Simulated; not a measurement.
# N2B2O4, PBE: a self-consistent calculation at fixed positions

Program: an electronic-structure code (development build), plane waves with its own PAW datasets. The cell is a known structure type with other elements put in, at an estimated volume. It was generated, and needn't be a real material.

## Input

Lengths are in Å, energies in eV and positions fractional. Keys for the starting density, mixing and convergence are left out.

```yaml
crystal:
  lattice:
    - [0.0, 4.001239, 0.0]
    - [4.001239, 0.0, 0.0]
    - [2.000619, 2.000619, -3.104414]
  atoms:
    - { symbol: "N", position: [0.5, 0.5, 0.0] }
    - { symbol: "N", position: [0.25, 0.75, 0.5] }
    - { symbol: B, position: [0.0, 0.0, 0.0] }
    - { symbol: B, position: [0.75, 0.25, 0.5] }
    - { symbol: O, position: [0.375, 0.2824, 0.75] }
    - { symbol: O, position: [0.7176, 0.125, 0.25] }
    - { symbol: O, position: [0.875, 0.9676, 0.75] }
    - { symbol: O, position: [0.0324, 0.625, 0.25] }
kpoints:
  mp_grid: { grid: [5, 5, 6], shift: [0.0, 0.0, 0.0] }
magnetization:
  spin_polarized: false
scf:
  occupations: { method: fermi_dirac, width: 0.0476 }
  lower_state_search: "off"
hamiltonian:
  pseudopotentials: { kind: paw }
  xc: pbe
basis:
  ecutwfc: 420
```

## Result

- Free energy: -3335.2675 eV per cell, -416.9084 eV per atom (its zero depends on the PAW datasets)
- Energy extrapolated to zero smearing: -3335.2608 eV per cell
- Valence electrons: 40
- k-points at the start of the run: 48
- Spin: not polarised

Electrons near each atom are the smooth valence density's integral over a sphere (radii in Å: N 1.02, B 1.15, O 0.95). The spheres may overlap, only waves up to 11 Å⁻¹ are summed, and the values aren't ionic charges.

| Atom | Electrons |
|---|---|
| N 1 | 4.40 |
| N 2 | 4.40 |
| B 3 | 5.89 |
| B 4 | 5.89 |
| O 5 | 6.02 |
| O 6 | 6.02 |
| O 7 | 6.02 |
| O 8 | 6.02 |

Long-wave Fourier components of the smooth valence density, as its integral over the cell times exp(-iG·r), in electrons:

| h k l | d, Å | Re | Im |
|---|---|---|---|
| 0 1 1 | 3.363 | 1.57 | 1.57 |
| 1 0 1 | 3.363 | 1.57 | -1.57 |
| 0 1 0 | 3.363 | 1.57 | -1.57 |
| 1 0 0 | 3.363 | 1.57 | 1.57 |
| 1 1 2 | 2.091 | 5.28 | -10.7 |
| 1 -1 1 | 2.091 | 5.28 | 10.7 |
| 1 -1 -1 | 2.091 | 5.28 | -10.7 |
| 1 1 0 | 2.091 | 5.28 | 10.7 |
| 0 2 1 | 2.001 | -3.31 | 0.00 |
| 2 0 1 | 2.001 | -3.31 | 0.00 |
| 0 1 2 | 1.838 | -3.20 | 3.19 |
| 1 0 2 | 1.838 | -3.19 | -3.20 |
| 0 1 -1 | 1.838 | -3.19 | -3.19 |
| 1 0 -1 | 1.838 | -3.19 | 3.19 |

This state isn't known to be the ground state.
